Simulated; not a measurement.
# Cl2Co, PBE +U: a self-consistent calculation at fixed positions

Program: an electronic-structure code (development build), plane waves with its own PAW datasets. The cell is a crystal's, with a point defect. It was generated, and needn't be a real material.

## Input

Lengths are in Å, energies in eV and positions fractional. Keys for the starting density, mixing and convergence are left out.

```yaml
crystal:
  lattice:
    - [1.722611, 2.85555, -0.039676]
    - [-1.734072, 2.862167, -0.021818]
    - [-0.029698, -0.059044, 5.559165]
  atoms:
    - { symbol: Cl, position: [0.999742, 0.969341, 0.007921] }
    - { symbol: Co, position: [0.33427, 0.327079, 0.238337], spin: 3.0 }
    - { symbol: Cl, position: [0.651943, 0.672626, 0.746436] }
kpoints:
  mp_grid: { grid: [6, 6, 3], shift: [0.0, 0.0, 0.0] }
magnetization:
  spin_polarized: true
scf:
  occupations: { method: fermi_dirac }
  lower_state_search: "off"
hamiltonian:
  pseudopotentials: { kind: paw }
  xc: pbe
  hubbard:
    projectors: all-electron-ortho-atomic
    sites: [{ species: Co, l: d, u_eff: 3.66 }]
basis:
  ecutwfc: 420
```

## Result

- Free energy: -7281.3052 eV per cell, -2427.1017 eV per atom (its zero depends on the PAW datasets)
- Energy extrapolated to zero smearing: -7281.2914 eV per cell
- Valence electrons: 31
- k-points at the start of the run: 56
- Spin: collinear
- Total spin moment of the cell: about 2.9 μB

Electrons near each atom are the smooth valence density's integral over a sphere (radii in Å: Cl 1.28, Co 1.39). The spheres may overlap, only waves up to 11 Å⁻¹ are summed, and the values aren't ionic charges. The spin moments are the program's own, from other spheres that don't overlap.

| Atom | Electrons | Spin moment, μB |
|---|---|---|
| Cl 1 | 6.45 | 0.15 |
| Co 2 | 16.11 | 2.37 |
| Cl 3 | 6.28 | 0.13 |

Eigenvalues of the Hubbard occupation matrices (spin up; spin down):

- Co 2 3d: 0.99 0.99 1.00 1.00 1.00; 0.04 0.14 0.37 0.98 0.99

Long-wave Fourier components of the smooth valence density, as its integral over the cell times exp(-iG·r), in electrons:

| h k l | d, Å | Re | Im |
|---|---|---|---|
| 0 0 1 | 5.558 | 6.63 | -9.67 |
| 0 1 0 | 2.963 | -4.00 | -7.25 |
| 1 0 0 | 2.953 | -4.82 | -7.86 |
| 1 1 0 | 2.858 | -4.71 | 7.99 |
| 0 0 2 | 2.779 | -12.0 | -2.55 |
| 1 0 -1 | 2.629 | 14.7 | -4.83 |
| 0 1 -1 | 2.617 | 15.0 | -4.18 |
| 0 1 1 | 2.613 | -10.3 | 3.52 |
| 1 0 1 | 2.586 | -9.86 | 3.17 |
| 1 1 -1 | 2.564 | -9.98 | -3.29 |
| 1 1 1 | 2.520 | 14.1 | 5.87 |
| 1 0 -2 | 2.044 | 8.55 | 6.62 |
| 0 1 -2 | 2.029 | 7.83 | 7.03 |
| 0 1 2 | 2.025 | 5.39 | 8.05 |

This state isn't known to be the ground state.
